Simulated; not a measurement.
# NS2Cl6Tb, a composed functional: a self-consistent calculation at fixed positions

Program: an electronic-structure code (development build), plane waves with its own PAW datasets. The cell is a known structure type with other elements put in, at an estimated volume. It was generated, and needn't be a real material.

## Input

Lengths are in Å, energies in eV and positions fractional. Keys for the starting density, mixing and convergence are left out.

```yaml
crystal:
  lattice:
    - [0.0, 0.0, 7.14944554]
    - [4.70174634, -4.03281276, 3.57472277]
    - [4.70174634, 4.03281276, -3.57472277]
  atoms:
    - { symbol: "N", position: [0.0, 0.5, 0.5] }
    - { symbol: S, position: [0.1834, 0.3166, 0.6834] }
    - { symbol: S, position: [0.8166, 0.6834, 0.3166] }
    - { symbol: Cl, position: [0.2947, 0.7053, 0.2947] }
    - { symbol: Cl, position: [0.7053, 0.2947, 0.7053] }
    - { symbol: Tb, position: [0.0, 0.0, 0.0] }
    - { symbol: Cl, position: [0.2389, 0.1778, 0.1778] }
    - { symbol: Cl, position: [0.2389, 0.8222, 0.8222] }
    - { symbol: Cl, position: [0.7611, 0.1778, 0.1778] }
    - { symbol: Cl, position: [0.7611, 0.8222, 0.8222] }
kpoints:
  mp_grid: { grid: [4, 3, 3], shift: [0.0, 0.5, 0.5] }
magnetization:
  spin_polarized: false
scf:
  occupations: { method: fermi_dirac }
  lower_state_search: "off"
hamiltonian:
  pseudopotentials: { kind: paw }
  xc: { exchange: { b88: 0.26, rpbe: 0.74 }, correlation: pbe }
basis:
  ecutwfc: 420
```

## Result

- Free energy: -18656.1381 eV per cell, -1865.6138 eV per atom (its zero depends on the PAW datasets)
- Energy extrapolated to zero smearing: -18655.8240 eV per cell
- Valence electrons: 78
- k-points at the start of the run: 14
- Spin: not polarised

Electrons near each atom are the smooth valence density's integral over a sphere (radii in Å: N 1.02, S 1.32, Cl 1.28, Tb 1.40). The spheres may overlap, only waves up to 11 Å⁻¹ are summed, and the values aren't ionic charges.

| Atom | Electrons |
|---|---|
| N 1 | 5.47 |
| S 2 | 5.89 |
| S 3 | 5.89 |
| Cl 4 | 6.20 |
| Cl 5 | 6.20 |
| Tb 6 | 17.42 |
| Cl 7 | 6.21 |
| Cl 8 | 6.21 |
| Cl 9 | 6.21 |
| Cl 10 | 6.21 |

Long-wave Fourier components of the smooth valence density, as its integral over the cell times exp(-iG·r), in electrons:

| h k l | d, Å | Re | Im |
|---|---|---|---|
| 0 0 1 | 6.122 | 15.2 | 0.00 |
| 0 1 0 | 6.122 | 15.2 | 0.00 |
| 1 0 -1 | 5.691 | 14.9 | 0.00 |
| 1 1 0 | 5.691 | 14.9 | 0.00 |
| 1 0 0 | 5.350 | 22.1 | 0.00 |
| 1 1 -1 | 5.350 | 22.1 | 0.00 |
| 0 1 1 | 4.702 | 24.6 | 0.00 |
| 0 1 -1 | 4.033 | 24.0 | 0.00 |
| 2 1 -1 | 3.575 | 14.4 | 0.00 |
| 1 0 -2 | 3.532 | 16.0 | 0.00 |
| 1 1 1 | 3.532 | 16.0 | 0.00 |
| 1 2 0 | 3.532 | 16.0 | 0.00 |
| 1 -1 -1 | 3.532 | 16.0 | 0.00 |
| 1 0 1 | 3.291 | 6.37 | 0.00 |

This state isn't known to be the ground state.
